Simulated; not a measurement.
# Ag4Hg2FS3, PBE: a self-consistent calculation at fixed positions

Program: an electronic-structure code (development build), plane waves with its own PAW datasets. The cell is a crystal's, with a point defect. It was generated, and needn't be a real material.

## Input

Lengths are in Å, energies in eV and positions fractional. Keys for the starting density, mixing and convergence are left out.

```yaml
crystal:
  lattice:
    - [4.16889, -0.0422, 0.079626]
    - [-0.08363, 7.982103, -0.09973]
    - [-1.875452, -0.058119, 6.257257]
  atoms:
    - { symbol: Ag, position: [0.69378, 0.166489, 0.394626] }
    - { symbol: Ag, position: [0.35929, 0.691982, 0.105534] }
    - { symbol: Ag, position: [0.330487, 0.843254, 0.598463] }
    - { symbol: Ag, position: [0.576316, 0.356806, 0.95197] }
    - { symbol: Hg, position: [0.94947, 0.027719, 0.012072] }
    - { symbol: Hg, position: [0.071839, 0.51749, 0.55281] }
    - { symbol: F, position: [0.241667, 0.375374, 0.26406] }
    - { symbol: S, position: [0.869056, 0.831625, 0.264791] }
    - { symbol: S, position: [0.747136, 0.594649, 0.731062] }
    - { symbol: S, position: [0.129267, 0.137827, 0.730021] }
kpoints:
  mp_grid: { grid: [5, 3, 3], shift: [0.5, 0.0, 0.5] }
magnetization:
  spin_polarized: false
scf:
  occupations: { method: fermi_dirac }
  lower_state_search: "off"
hamiltonian:
  pseudopotentials: { kind: paw }
  xc: pbe
basis:
  ecutwfc: 420
```

## Result

- Free energy: -61500.8936 eV per cell, -6150.0894 eV per atom (its zero depends on the PAW datasets)
- Energy extrapolated to zero smearing: -61500.8530 eV per cell
- Valence electrons: 141
- k-points at the start of the run: 23
- Spin: not polarised

Electrons near each atom are the smooth valence density's integral over a sphere (radii in Å: Ag 1.40, Hg 1.40, F 0.96, S 1.32). The spheres may overlap, only waves up to 11 Å⁻¹ are summed, and the values aren't ionic charges.

| Atom | Electrons |
|---|---|
| Ag 1 | 17.89 |
| Ag 2 | 17.97 |
| Ag 3 | 17.98 |
| Ag 4 | 17.89 |
| Hg 5 | 18.67 |
| Hg 6 | 18.77 |
| F 7 | 6.59 |
| S 8 | 5.42 |
| S 9 | 5.58 |
| S 10 | 5.34 |

Long-wave Fourier components of the smooth valence density, as its integral over the cell times exp(-iG·r), in electrons:

| h k l | d, Å | Re | Im |
|---|---|---|---|
| 0 1 0 | 7.979 | -1.99 | -0.30 |
| 0 0 1 | 6.290 | 1.06 | -3.35 |
| 0 1 -1 | 5.000 | 8.17 | -0.30 |
| 0 1 1 | 4.883 | 0.26 | -8.67 |
| 1 0 0 | 4.015 | -1.68 | -7.81 |
| 0 2 0 | 3.990 | -0.02 | -0.86 |
| 1 0 -1 | 3.893 | -14.1 | 4.24 |
| 1 -1 0 | 3.626 | -20.6 | 12.2 |
| 1 1 0 | 3.549 | 36.0 | 10.1 |
| 1 -1 -1 | 3.514 | 23.9 | -0.61 |
| 1 1 -1 | 3.484 | 15.8 | 6.39 |
| 0 2 -1 | 3.407 | 8.04 | -9.33 |
| 0 2 1 | 3.333 | -10.1 | 14.7 |
| 0 0 2 | 3.145 | 30.5 | -14.7 |

This state isn't known to be the ground state.
